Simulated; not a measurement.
# Fe2Sn2Ru4F6BiPt, a composed functional: a self-consistent calculation at fixed positions

Program: an electronic-structure code (development build), plane waves with its own PAW datasets. The cell is a stack of two films. It was generated, and needn't be a real material.

## Input

Lengths are in Å, energies in eV and positions fractional. Keys for the starting density, mixing and convergence are left out.

```yaml
crystal:
  lattice:
    - [4.773291, -0.007175, -0.021216]
    - [2.392858, -4.11286, -0.042754]
    - [-0.054028, 0.094526, 12.127905]
  atoms:
    - { symbol: Fe, position: [0.313997, 0.768928, 0.201383], spin: 4.0 }
    - { symbol: Fe, position: [0.621381, 0.141795, 0.452419], spin: 4.0 }
    - { symbol: Sn, position: [0.624244, 0.112315, 0.081794] }
    - { symbol: Sn, position: [0.948146, 0.432588, 0.32091] }
    - { symbol: Ru, position: [0.237482, 0.832311, 0.020129], spin: 2.0 }
    - { symbol: Ru, position: [0.613709, 0.126754, 0.280202], spin: 2.0 }
    - { symbol: Ru, position: [0.959704, 0.417636, 0.139518], spin: 2.0 }
    - { symbol: Ru, position: [0.316945, 0.744305, 0.397321], spin: 2.0 }
    - { symbol: F, position: [0.73611, 0.132548, 0.729128] }
    - { symbol: F, position: [0.066335, 0.517196, 0.722158] }
    - { symbol: F, position: [0.407996, 0.806775, 0.71084] }
    - { symbol: F, position: [0.668569, 0.540878, 0.915762] }
    - { symbol: F, position: [0.320615, 0.175302, 0.940378] }
    - { symbol: F, position: [0.043973, 0.808446, 0.913425] }
    - { symbol: Bi, position: [0.096148, 0.134065, 0.568591] }
    - { symbol: Pt, position: [0.741535, 0.857541, 0.813754] }
kpoints:
  mp_grid: { grid: [5, 5, 2], shift: [0.5, 0.5, 0.0] }
magnetization:
  spin_polarized: true
scf:
  occupations: { method: gaussian, width: 0.1213 }
hamiltonian:
  pseudopotentials: { kind: paw }
  xc: { exchange: { pbe: 0.62, rpw86: 0.38 }, correlation: lda }
basis:
  ecutwfc: 420
```

## Result

- Free energy: -75085.4358 eV per cell, -4692.8397 eV per atom (its zero depends on the PAW datasets)
- Energy extrapolated to zero smearing: -75085.4020 eV per cell
- Valence electrons: 199
- k-points at the start of the run: 26
- Spin: collinear
- Total spin moment of the cell: about 7.2 μB

Electrons near each atom are the smooth valence density's integral over a sphere (radii in Å: Fe 1.40, Sn 1.40, Ru 1.40, F 0.96, Bi 1.40, Pt 1.40). The spheres may overlap, only waves up to 11 Å⁻¹ are summed, and the values aren't ionic charges. The spin moments are the program's own, from other spheres that don't overlap.

| Atom | Electrons | Spin moment, μB |
|---|---|---|
| Fe 1 | 15.88 | 2.47 |
| Fe 2 | 15.94 | 2.40 |
| Sn 3 | 12.58 | 0.00 |
| Sn 4 | 12.79 | 0.00 |
| Ru 5 | 16.37 | 0.11 |
| Ru 6 | 15.57 | 0.48 |
| Ru 7 | 15.42 | 0.25 |
| Ru 8 | 15.24 | 0.62 |
| F 9 | 6.98 | 0.00 |
| F 10 | 6.73 | 0.04 |
| F 11 | 6.69 | 0.01 |
| F 12 | 6.72 | 0.00 |
| F 13 | 6.74 | 0.02 |
| F 14 | 7.20 | 0.01 |
| Bi 15 | 12.82 | -0.03 |
| Pt 16 | 18.11 | 0.10 |

Long-wave Fourier components of the smooth valence density, as its integral over the cell times exp(-iG·r), in electrons:

| h k l | d, Å | Re | Im |
|---|---|---|---|
| 0 0 1 | 12.126 | 13.8 | -24.7 |
| 0 0 2 | 6.063 | -9.65 | 10.9 |
| 1 1 0 | 4.133 | 6.73 | 1.53 |
| 1 0 0 | 4.122 | -5.80 | 1.14 |
| 0 1 0 | 4.109 | 25.8 | 6.26 |
| 0 0 3 | 4.042 | -0.78 | -14.4 |
| 1 1 -1 | 3.930 | 0.37 | 12.8 |
| 0 1 -1 | 3.910 | 8.98 | 9.77 |
| 1 0 1 | 3.903 | -6.49 | 7.31 |
| 1 0 -1 | 3.903 | 13.9 | -9.81 |
| 1 1 1 | 3.893 | -10.7 | -14.0 |
| 0 1 1 | 3.873 | -13.9 | 28.0 |
| 1 1 -2 | 3.440 | 33.4 | -1.01 |
| 0 1 -2 | 3.426 | 25.1 | -12.0 |

This state isn't known to be the ground state.
